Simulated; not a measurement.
# F6PtMn, r2SCAN +U: a self-consistent calculation at fixed positions

Program: an electronic-structure code (development build), plane waves with its own PAW datasets. The cell matches entry 1536610 of the Crystallography Open Database, at 1.016 times its volume per atom.

## Input

Lengths are in Å, energies in eV and positions fractional. Keys for the starting density, mixing and convergence are left out.

```yaml
crystal:
  lattice:
    - [2.55868076, 1.47725861, 4.76882797]
    - [-2.55868076, 1.47725861, 4.76882797]
    - [0.0, -2.95450716, 4.76882797]
  atoms:
    - { symbol: F, position: [0.239, 0.649, 0.872] }
    - { symbol: F, position: [0.872, 0.239, 0.649] }
    - { symbol: F, position: [0.649, 0.872, 0.239] }
    - { symbol: F, position: [0.761, 0.351, 0.128] }
    - { symbol: F, position: [0.128, 0.761, 0.351] }
    - { symbol: F, position: [0.351, 0.128, 0.761] }
    - { symbol: Pt, position: [0.0, 0.0, 0.0] }
    - { symbol: Mn, position: [0.5, 0.5, 0.5] }
kpoints:
  mp_grid: { grid: [4, 4, 4], shift: [0.0, 0.0, 0.0] }
magnetization:
  spin_polarized: true
scf:
  occupations: { method: fermi_dirac }
hamiltonian:
  pseudopotentials: { kind: paw }
  xc: r2scan
  hubbard:
    projectors: all-electron-ortho-atomic
    sites: [{ species: Mn, l: d, u_eff: 1.83 }]
basis:
  ecutwfc: 500
```

## Result

- Free energy: -21298.2515 eV per cell, -2662.2814 eV per atom (its zero depends on the PAW datasets)
- Energy extrapolated to zero smearing: -21298.2515 eV per cell
- Valence electrons: 75
- k-points at the start of the run: 14
- Spin: collinear
- Total spin moment of the cell: about 5.0 μB

Electrons near each atom are the smooth valence density's integral over a sphere (radii in Å: F 0.96, Pt 1.40, Mn 1.40). The spheres may overlap, only waves up to 11 Å⁻¹ are summed, and the values aren't ionic charges. The spin moments are the program's own, from other spheres that don't overlap.

| Atom | Electrons | Spin moment, μB |
|---|---|---|
| F 1 | 6.79 | 0.02 |
| F 2 | 6.79 | 0.02 |
| F 3 | 6.79 | 0.02 |
| F 4 | 6.79 | 0.02 |
| F 5 | 6.79 | 0.02 |
| F 6 | 6.79 | 0.02 |
| Pt 7 | 17.84 | 0.08 |
| Mn 8 | 14.21 | 4.17 |

Eigenvalues of the Hubbard occupation matrices (spin up; spin down):

- Mn 8 3d: 0.96 0.96 1.00 1.00 1.00; 0.03 0.03 0.03 0.07 0.07

Long-wave Fourier components of the smooth valence density, as its integral over the cell times exp(-iG·r), in electrons:

| h k l | d, Å | Re | Im |
|---|---|---|---|
| 1 1 1 | 4.769 | 4.10 | 0.00 |
| 0 0 1 | 4.233 | 3.49 | 0.00 |
| 0 1 0 | 4.233 | 3.49 | 0.00 |
| 1 0 0 | 4.233 | 3.49 | 0.00 |
| 1 1 0 | 3.767 | 30.3 | 0.00 |
| 0 1 1 | 3.767 | 30.3 | 0.00 |
| 1 0 1 | 3.767 | 30.3 | 0.00 |
| 1 1 2 | 2.783 | 14.3 | 0.00 |
| 1 2 1 | 2.783 | 14.3 | 0.00 |
| 2 1 1 | 2.783 | 14.3 | 0.00 |
| 0 1 -1 | 2.559 | 5.05 | 0.00 |
| 1 0 -1 | 2.559 | 5.05 | 0.00 |
| 1 -1 0 | 2.559 | 5.05 | 0.00 |
| 1 2 2 | 2.404 | -1.49 | 0.00 |

This state isn't known to be the ground state.
